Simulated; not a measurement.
# Sc4As4Se4, r2SCAN: a self-consistent calculation at fixed positions

Program: an electronic-structure code (development build), plane waves with its own PAW datasets. The cell is a known structure type with other elements put in, at an estimated volume. It was generated, and needn't be a real material.

## Input

Lengths are in Å, energies in eV and positions fractional. Keys for the starting density, mixing and convergence are left out.

```yaml
crystal:
  lattice:
    - [6.265829, 0.0, 0.0]
    - [0.0, 6.265829, 0.0]
    - [0.0, 0.0, 6.265829]
  atoms:
    - { symbol: Sc, position: [0.9939, 0.9939, 0.9939] }
    - { symbol: Sc, position: [0.5061, 0.0061, 0.4939] }
    - { symbol: Sc, position: [0.4939, 0.5061, 0.0061] }
    - { symbol: Sc, position: [0.0061, 0.4939, 0.5061] }
    - { symbol: As, position: [0.61403, 0.61403, 0.61403] }
    - { symbol: As, position: [0.88597, 0.38597, 0.11403] }
    - { symbol: As, position: [0.11403, 0.88597, 0.38597] }
    - { symbol: As, position: [0.38597, 0.11403, 0.88597] }
    - { symbol: Se, position: [0.3838, 0.3838, 0.3838] }
    - { symbol: Se, position: [0.1162, 0.6162, 0.8838] }
    - { symbol: Se, position: [0.8838, 0.1162, 0.6162] }
    - { symbol: Se, position: [0.6162, 0.8838, 0.1162] }
kpoints:
  mp_grid: { grid: [3, 3, 3], shift: [0.0, 0.0, 0.0] }
magnetization:
  spin_polarized: false
scf:
  occupations: { method: fermi_dirac }
  lower_state_search: "off"
hamiltonian:
  pseudopotentials: { kind: paw }
  xc: r2scan
basis:
  ecutwfc: 500
```

## Result

- Free energy: -49945.0120 eV per cell, -4162.0843 eV per atom (its zero depends on the PAW datasets)
- Energy extrapolated to zero smearing: -49945.0098 eV per cell
- Valence electrons: 168
- k-points at the start of the run: 4
- Spin: not polarised

Electrons near each atom are the smooth valence density's integral over a sphere (radii in Å: Sc 1.40, As 1.40, Se 1.40). The spheres may overlap, only waves up to 11 Å⁻¹ are summed, and the values aren't ionic charges.

| Atom | Electrons |
|---|---|
| Sc 1 | 9.71 |
| Sc 2 | 9.71 |
| Sc 3 | 9.71 |
| Sc 4 | 9.71 |
| As 5 | 14.22 |
| As 6 | 14.22 |
| As 7 | 14.22 |
| As 8 | 14.22 |
| Se 9 | 15.26 |
| Se 10 | 15.26 |
| Se 11 | 15.26 |
| Se 12 | 15.26 |

Long-wave Fourier components of the smooth valence density, as its integral over the cell times exp(-iG·r), in electrons:

| h k l | d, Å | Re | Im |
|---|---|---|---|
| 0 1 1 | 4.431 | 0.00 | 2.96 |
| 0 1 -1 | 4.431 | 0.00 | 2.96 |
| 1 0 1 | 4.431 | 0.00 | 2.96 |
| 1 0 -1 | 4.431 | 0.00 | -2.96 |
| 1 1 0 | 4.431 | 0.00 | 2.96 |
| 1 -1 0 | 4.431 | 0.00 | 2.96 |
| 1 1 1 | 3.618 | -10.3 | 1.78 |
| 1 1 -1 | 3.618 | -10.3 | -1.78 |
| 1 -1 1 | 3.618 | -10.3 | -1.78 |
| 1 -1 -1 | 3.618 | -10.3 | 1.78 |
| 0 0 2 | 3.133 | 36.6 | 0.00 |
| 0 2 0 | 3.133 | 36.6 | 0.00 |
| 2 0 0 | 3.133 | 36.6 | 0.00 |
| 0 1 2 | 2.802 | 0.00 | -0.36 |

This state isn't known to be the ground state.
